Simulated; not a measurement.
# P2K4Be, a composed functional: a self-consistent calculation at fixed positions

Program: an electronic-structure code (development build), plane waves with its own PAW datasets. The cell is strained, with displaced atoms. It was generated, and needn't be a real material.

## Input

Lengths are in Å, energies in eV and positions fractional. Keys for the starting density, mixing and convergence are left out.

```yaml
crystal:
  lattice:
    - [5.320459, 0.09339, -0.051123]
    - [-2.579352, 4.98419, -0.322204]
    - [-0.13056, -3.955932, 8.669557]
  atoms:
    - { symbol: P, position: [0.093839, 0.154353, 0.23848] }
    - { symbol: P, position: [0.940167, 0.873824, 0.761418] }
    - { symbol: K, position: [0.375243, 0.758719, 0.140342] }
    - { symbol: K, position: [0.601229, 0.264872, 0.866514] }
    - { symbol: K, position: [0.176224, 0.405332, 0.593391] }
    - { symbol: K, position: [0.793885, 0.556408, 0.383845] }
    - { symbol: Be, position: [0.014401, 0.011956, 0.008359] }
kpoints:
  mp_grid: { grid: [4, 4, 2], shift: [0.0, 0.5, 0.5] }
magnetization:
  spin_polarized: false
scf:
  occupations: { method: fermi_dirac, width: 0.0129 }
  lower_state_search: "off"
hamiltonian:
  pseudopotentials: { kind: paw }
  xc:
    exchange: { pbe: { weight: 1.0, kappa: 1.012, mu: 0.1081 } }
    correlation: { pbe: { weight: 1.0, beta: 0.0753 } }
basis:
  ecutwfc: 420
```

## Result

- Free energy: -7590.9037 eV per cell, -1084.4148 eV per atom (its zero depends on the PAW datasets)
- Energy extrapolated to zero smearing: -7590.9037 eV per cell
- Valence electrons: 48
- k-points at the start of the run: 16
- Spin: not polarised

Electrons near each atom are the smooth valence density's integral over a sphere (radii in Å: P 1.39, K 1.40, Be 1.31). The spheres may overlap, only waves up to 11 Å⁻¹ are summed, and the values aren't ionic charges.

| Atom | Electrons |
|---|---|
| P 1 | 4.49 |
| P 2 | 4.36 |
| K 3 | 7.85 |
| K 4 | 7.85 |
| K 5 | 7.85 |
| K 6 | 7.85 |
| Be 7 | 2.05 |

Long-wave Fourier components of the smooth valence density, as its integral over the cell times exp(-iG·r), in electrons:

| h k l | d, Å | Re | Im |
|---|---|---|---|
| 0 0 1 | 8.375 | 0.20 | -1.18 |
| 0 1 -1 | 5.032 | 2.69 | 0.28 |
| 1 0 0 | 4.607 | 2.08 | -1.09 |
| 1 0 -1 | 4.571 | -6.64 | -0.67 |
| 1 -1 0 | 4.515 | 0.55 | -1.40 |
| 0 1 0 | 4.432 | -6.52 | -1.86 |
| 1 -1 1 | 4.421 | -2.75 | -0.29 |
| 0 1 -2 | 4.204 | -12.2 | 0.68 |
| 0 0 2 | 4.188 | -4.26 | 0.42 |
| 1 0 1 | 3.654 | -9.64 | 0.03 |
| 1 -1 -1 | 3.640 | -6.36 | -2.47 |
| 1 0 -2 | 3.601 | 16.9 | 0.93 |
| 1 -1 2 | 3.497 | 17.5 | 2.29 |
| 0 1 1 | 3.318 | 16.2 | 1.42 |

This state isn't known to be the ground state.
